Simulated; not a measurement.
# Sn4Ca2Be4, r2SCAN: a self-consistent calculation at fixed positions

Program: an electronic-structure code (development build), plane waves with its own PAW datasets. The cell is a known structure type with other elements put in, then strained and with its atoms displaced. It was generated, and needn't be a real material.

## Input

Lengths are in Å, energies in eV and positions fractional. Keys for the starting density, mixing and convergence are left out.

```yaml
crystal:
  lattice:
    - [4.23541, -0.022146, -0.000115]
    - [-0.022146, 4.158654, -0.058299]
    - [-0.000283, -0.143862, 10.632876]
  atoms:
    - { symbol: Sn, position: [0.181594, 0.280331, 0.361124] }
    - { symbol: Sn, position: [0.814307, 0.693704, 0.636046] }
    - { symbol: Ca, position: [0.224716, 0.200904, 0.747946] }
    - { symbol: Ca, position: [0.699306, 0.760889, 0.275604] }
    - { symbol: Be, position: [0.224493, 0.290464, 0.104523] }
    - { symbol: Be, position: [0.697173, 0.761327, 0.897756] }
    - { symbol: Sn, position: [0.824464, 0.283362, 0.997352] }
    - { symbol: Sn, position: [0.294488, 0.73439, 0.986911] }
    - { symbol: Be, position: [0.769068, 0.211029, 0.498298] }
    - { symbol: Be, position: [0.205395, 0.733209, 0.496809] }
kpoints:
  mp_grid: { grid: [4, 4, 2], shift: [0.0, 0.0, 0.0] }
magnetization:
  spin_polarized: false
scf:
  occupations: { method: gaussian, width: 0.2649 }
  lower_state_search: "off"
hamiltonian:
  pseudopotentials: { kind: paw }
  xc: r2scan
basis:
  ecutwfc: 500
```

## Result

- Free energy: -28168.2546 eV per cell, -2816.8255 eV per atom (its zero depends on the PAW datasets)
- Energy extrapolated to zero smearing: -28168.2192 eV per cell
- Valence electrons: 84
- k-points at the start of the run: 20
- Spin: not polarised

Electrons near each atom are the smooth valence density's integral over a sphere (radii in Å: Sn 1.40, Ca 1.40, Be 1.31). The spheres may overlap, only waves up to 11 Å⁻¹ are summed, and the values aren't ionic charges.

| Atom | Electrons |
|---|---|
| Sn 1 | 12.57 |
| Sn 2 | 12.55 |
| Ca 3 | 8.49 |
| Ca 4 | 8.46 |
| Be 5 | 2.29 |
| Be 6 | 2.50 |
| Sn 7 | 12.73 |
| Sn 8 | 12.77 |
| Be 9 | 1.82 |
| Be 10 | 1.91 |

Long-wave Fourier components of the smooth valence density, as its integral over the cell times exp(-iG·r), in electrons:

| h k l | d, Å | Re | Im |
|---|---|---|---|
| 0 0 1 | 10.630 | 6.86 | 1.21 |
| 0 0 2 | 5.315 | 7.22 | 4.60 |
| 1 0 0 | 4.235 | 9.44 | -0.88 |
| 0 1 0 | 4.157 | -6.14 | 0.11 |
| 1 0 -1 | 3.935 | -2.26 | -4.34 |
| 1 0 1 | 3.934 | -5.21 | 0.65 |
| 0 1 -1 | 3.908 | 3.47 | -1.25 |
| 0 1 1 | 3.836 | -3.26 | -0.17 |
| 0 0 3 | 3.543 | 35.3 | 2.36 |
| 0 1 -2 | 3.319 | -16.4 | -1.05 |
| 1 0 -2 | 3.313 | -12.3 | 1.47 |
| 1 0 2 | 3.312 | 15.3 | -0.77 |
| 0 1 2 | 3.232 | 7.86 | 1.98 |
| 1 -1 0 | 2.983 | 7.63 | 6.19 |

This state isn't known to be the ground state.
